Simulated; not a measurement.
# Tm4Tl2, PBE +U: a self-consistent calculation at fixed positions

Program: an electronic-structure code (development build), plane waves with its own PAW datasets. The cell is a known structure type with other elements put in, at an estimated volume. It was generated, and needn't be a real material.

## Input

Lengths are in Å, energies in eV and positions fractional. Keys for the starting density, mixing and convergence are left out.

```yaml
crystal:
  lattice:
    - [2.5867658, 4.48040895, 0.0]
    - [-2.5867658, 4.48040895, 0.0]
    - [0.0, 0.0, 6.4920449]
  atoms:
    - { symbol: Tm, position: [0.0, 0.0, 0.0], spin: 2.0 }
    - { symbol: Tm, position: [0.0, 0.0, 0.5], spin: 2.0 }
    - { symbol: Tm, position: [0.3333, 0.3334, 0.75], spin: 2.0 }
    - { symbol: Tm, position: [0.6666, 0.6667, 0.25], spin: 2.0 }
    - { symbol: Tl, position: [0.3333, 0.3334, 0.25] }
    - { symbol: Tl, position: [0.6666, 0.6667, 0.75] }
kpoints:
  mp_grid: { grid: [4, 4, 3], shift: [0.0, 0.0, 0.5] }
magnetization:
  spin_polarized: true
scf:
  occupations: { method: fermi_dirac }
hamiltonian:
  pseudopotentials: { kind: paw }
  xc: pbe
  hubbard: { projectors: atomic, sites: [{ species: Tm, l: f, u_eff: 6.99 }] }
basis:
  ecutwfc: 420
```

## Result

- Free energy: -74533.1661 eV per cell, -12422.1943 eV per atom (its zero depends on the PAW datasets)
- Energy extrapolated to zero smearing: -74533.0514 eV per cell
- Valence electrons: 118
- k-points at the start of the run: 26 (the crystal's symmetry wasn't imposed)
- Spin: collinear
- Total spin moment of the cell: about 4.6 μB

Electrons near each atom are the smooth valence density's integral over a sphere (radii in Å: Tm 1.40, Tl 1.40). The spheres may overlap, only waves up to 11 Å⁻¹ are summed, and the values aren't ionic charges. The spin moments are the program's own, from other spheres that don't overlap.

| Atom | Electrons | Spin moment, μB |
|---|---|---|
| Tm 1 | 21.01 | 1.05 |
| Tm 2 | 21.01 | 1.05 |
| Tm 3 | 21.05 | 1.05 |
| Tm 4 | 21.05 | 1.05 |
| Tl 5 | 11.49 | 0.04 |
| Tl 6 | 11.49 | 0.04 |

Long-wave Fourier components of the smooth valence density, as its integral over the cell times exp(-iG·r), in electrons:

| h k l | d, Å | Re | Im |
|---|---|---|---|
| 0 1 0 | 4.480 | 9.28 | 0.01 |
| 1 0 0 | 4.480 | 9.28 | -0.01 |
| 1 1 0 | 4.480 | 9.29 | 0.00 |
| 0 1 1 | 3.688 | 15.8 | 0.00 |
| 0 1 -1 | 3.688 | -15.8 | 0.00 |
| 1 0 1 | 3.688 | 15.8 | 0.00 |
| 1 0 -1 | 3.688 | -15.8 | 0.00 |
| 1 1 1 | 3.688 | -15.8 | 0.00 |
| 1 1 -1 | 3.688 | 15.8 | 0.00 |
| 0 0 2 | 3.246 | -15.1 | 0.00 |
| 0 1 2 | 2.629 | 49.7 | 0.00 |
| 0 1 -2 | 2.629 | 49.7 | 0.00 |
| 1 0 2 | 2.629 | 49.7 | 0.01 |
| 1 0 -2 | 2.629 | 49.7 | 0.01 |

This state isn't known to be the ground state. An open f shell has many self-consistent states, and a run often ends in a higher one.
